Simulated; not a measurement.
# Au4Yb4Mg4, a composed functional: a self-consistent calculation at fixed positions

Program: an electronic-structure code (development build), plane waves with its own PAW datasets. The cell is a slab in vacuum. It was generated, and needn't be a real material.

## Input

Lengths are in Å, energies in eV and positions fractional. Keys for the starting density, mixing and convergence are left out.

```yaml
crystal:
  lattice:
    - [4.489368, 0.0, 0.0]
    - [0.056483, 8.935179, 0.0]
    - [0.0, 0.0, 23.95055785]
  atoms:
    - { symbol: Au, position: [0.24913, 0.401217, 0.36539427] }
    - { symbol: Au, position: [0.741372, 0.82318, 0.35489779] }
    - { symbol: Au, position: [0.248688, 0.090431, 0.53152981] }
    - { symbol: Au, position: [0.736994, 0.604359, 0.50288992] }
    - { symbol: Yb, position: [0.245243, 0.658417, 0.60518911] }
    - { symbol: Yb, position: [0.762972, 0.204998, 0.42812969] }
    - { symbol: Yb, position: [0.240602, 0.827142, 0.45674973] }
    - { symbol: Yb, position: [0.751629, 0.326922, 0.59217321] }
    - { symbol: Mg, position: [0.225409, 0.077942, 0.64510221] }
    - { symbol: Mg, position: [0.766631, 0.609814, 0.3900658] }
    - { symbol: Mg, position: [0.317919, 0.426845, 0.48270082] }
    - { symbol: Mg, position: [0.694751, 0.906331, 0.5545354] }
kpoints:
  mp_grid: { grid: [4, 2, 1], shift: [0.5, 0.0, 0.0] }
magnetization:
  spin_polarized: false
scf:
  occupations: { method: fermi_dirac, width: 0.0532 }
  lower_state_search: "off"
hamiltonian:
  pseudopotentials: { kind: paw }
  xc: { exchange: rpw86, correlation: vwn5 }
efield:
  axis: 3
  dipole_correction: true
  amplitude: -0.08
basis:
  ecutwfc: 420
```

## Result

- Free energy: -116867.9651 eV per cell, -9738.9971 eV per atom (its zero depends on the PAW datasets)
- Energy extrapolated to zero smearing: -116867.9114 eV per cell
- Valence electrons: 212
- k-points at the start of the run: 4
- Spin: not polarised

Electrons near each atom are the smooth valence density's integral over a sphere (radii in Å: Au 1.40, Yb 1.40, Mg 1.40). The spheres may overlap, only waves up to 11 Å⁻¹ are summed, and the values aren't ionic charges.

| Atom | Electrons |
|---|---|
| Au 1 | 17.77 |
| Au 2 | 17.91 |
| Au 3 | 17.89 |
| Au 4 | 17.93 |
| Yb 5 | 22.00 |
| Yb 6 | 21.97 |
| Yb 7 | 22.05 |
| Yb 8 | 21.99 |
| Mg 9 | 8.84 |
| Mg 10 | 9.60 |
| Mg 11 | 9.03 |
| Mg 12 | 8.95 |

Long-wave Fourier components of the smooth valence density, as its integral over the cell times exp(-iG·r), in electrons:

| h k l | d, Å | Re | Im |
|---|---|---|---|
| 0 0 1 | 23.951 | -177 | -10.3 |
| 0 0 2 | 11.975 | 94.2 | 10.8 |
| 0 1 0 | 8.935 | -11.3 | 6.76 |
| 0 1 1 | 8.372 | 15.3 | -1.77 |
| 0 1 -1 | 8.372 | 1.47 | -8.23 |
| 0 0 3 | 7.984 | -9.80 | -1.09 |
| 0 1 2 | 7.161 | -8.02 | -0.26 |
| 0 1 -2 | 7.161 | 7.06 | 3.88 |
| 0 0 4 | 5.988 | -36.6 | -9.01 |
| 0 1 3 | 5.953 | -7.52 | -4.86 |
| 0 1 -3 | 5.953 | -11.5 | 1.93 |
| 0 1 4 | 4.974 | 19.9 | 14.6 |
| 0 1 -4 | 4.974 | 13.0 | -1.96 |
| 0 0 5 | 4.790 | 36.7 | 8.42 |

This state isn't known to be the ground state.
